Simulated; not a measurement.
# WBa2ZnO6, a composed functional: a self-consistent calculation at fixed positions

Program: an electronic-structure code (development build), plane waves with its own PAW datasets. The cell matches entry 1537302 of the Crystallography Open Database, at 1.041 times its volume per atom.

## Input

Lengths are in Å, energies in eV and positions fractional. Keys for the starting density, mixing and convergence are left out.

```yaml
crystal:
  lattice:
    - [0.0, 4.113986, 4.113986]
    - [4.113986, 0.0, 4.113986]
    - [4.113986, 4.113986, 0.0]
  atoms:
    - { symbol: W, position: [0.0, 0.0, 0.0] }
    - { symbol: Ba, position: [0.25, 0.25, 0.25] }
    - { symbol: Ba, position: [0.75, 0.75, 0.75] }
    - { symbol: Zn, position: [0.5, 0.5, 0.5] }
    - { symbol: O, position: [0.776, 0.224, 0.224] }
    - { symbol: O, position: [0.224, 0.776, 0.224] }
    - { symbol: O, position: [0.224, 0.776, 0.776] }
    - { symbol: O, position: [0.776, 0.224, 0.776] }
    - { symbol: O, position: [0.224, 0.224, 0.776] }
    - { symbol: O, position: [0.776, 0.776, 0.224] }
kpoints:
  mp_grid: { grid: [2, 2, 2], shift: [0, 0, 0] }
magnetization:
  spin_polarized: false
scf:
  occupations: { method: cold, width: 0.0227 }
hamiltonian:
  pseudopotentials: { kind: paw }
  xc:
    exchange: pbe
    correlation: pbe
    exx: [{ coeff: 0.314, omega: 0.898 }, { coeff: 0.105 }]
basis:
  ecutwfc: 420
```

## Result

The hybrid ran on the mesh above. Its free energy and density were then corrected to a 4×4×4 mesh, by adding the change that a PBE run showed between the two meshes.

- Free energy: -29024.0579 eV per cell, -2902.4058 eV per atom (its zero depends on the PAW datasets)
- Valence electrons: 82
- k-points at the start of the run: 3
- Spin: not polarised

Electrons near each atom are the smooth valence density's integral over a sphere (radii in Å: W 1.40, Ba 1.40, Zn 1.40, O 0.95). The spheres may overlap, only waves up to 11 Å⁻¹ are summed, and the values aren't ionic charges.

| Atom | Electrons |
|---|---|
| W 1 | 14.39 |
| Ba 2 | 7.35 |
| Ba 3 | 7.35 |
| Zn 4 | 10.94 |
| O 5 | 5.82 |
| O 6 | 5.82 |
| O 7 | 5.82 |
| O 8 | 5.82 |
| O 9 | 5.82 |
| O 10 | 5.82 |

Long-wave Fourier components of the smooth valence density, as its integral over the cell times exp(-iG·r), in electrons:

| h k l | d, Å | Re | Im |
|---|---|---|---|
| 0 0 1 | 4.750 | 5.50 | 0.00 |
| 0 1 0 | 4.750 | 5.50 | 0.00 |
| 1 0 0 | 4.750 | 5.50 | 0.00 |
| 1 1 1 | 4.750 | 5.50 | 0.00 |
| 0 1 1 | 4.114 | 19.3 | 0.00 |
| 1 0 1 | 4.114 | 19.3 | 0.00 |
| 1 1 0 | 4.114 | 19.3 | 0.00 |
| 0 1 -1 | 2.909 | 13.5 | 0.00 |
| 1 0 -1 | 2.909 | 13.5 | 0.00 |
| 1 1 2 | 2.909 | 13.5 | 0.00 |
| 1 2 1 | 2.909 | 13.5 | 0.00 |
| 1 -1 0 | 2.909 | 13.5 | 0.00 |
| 2 1 1 | 2.909 | 13.5 | 0.00 |
| 0 1 2 | 2.481 | -3.14 | 0.00 |

This state isn't known to be the ground state.
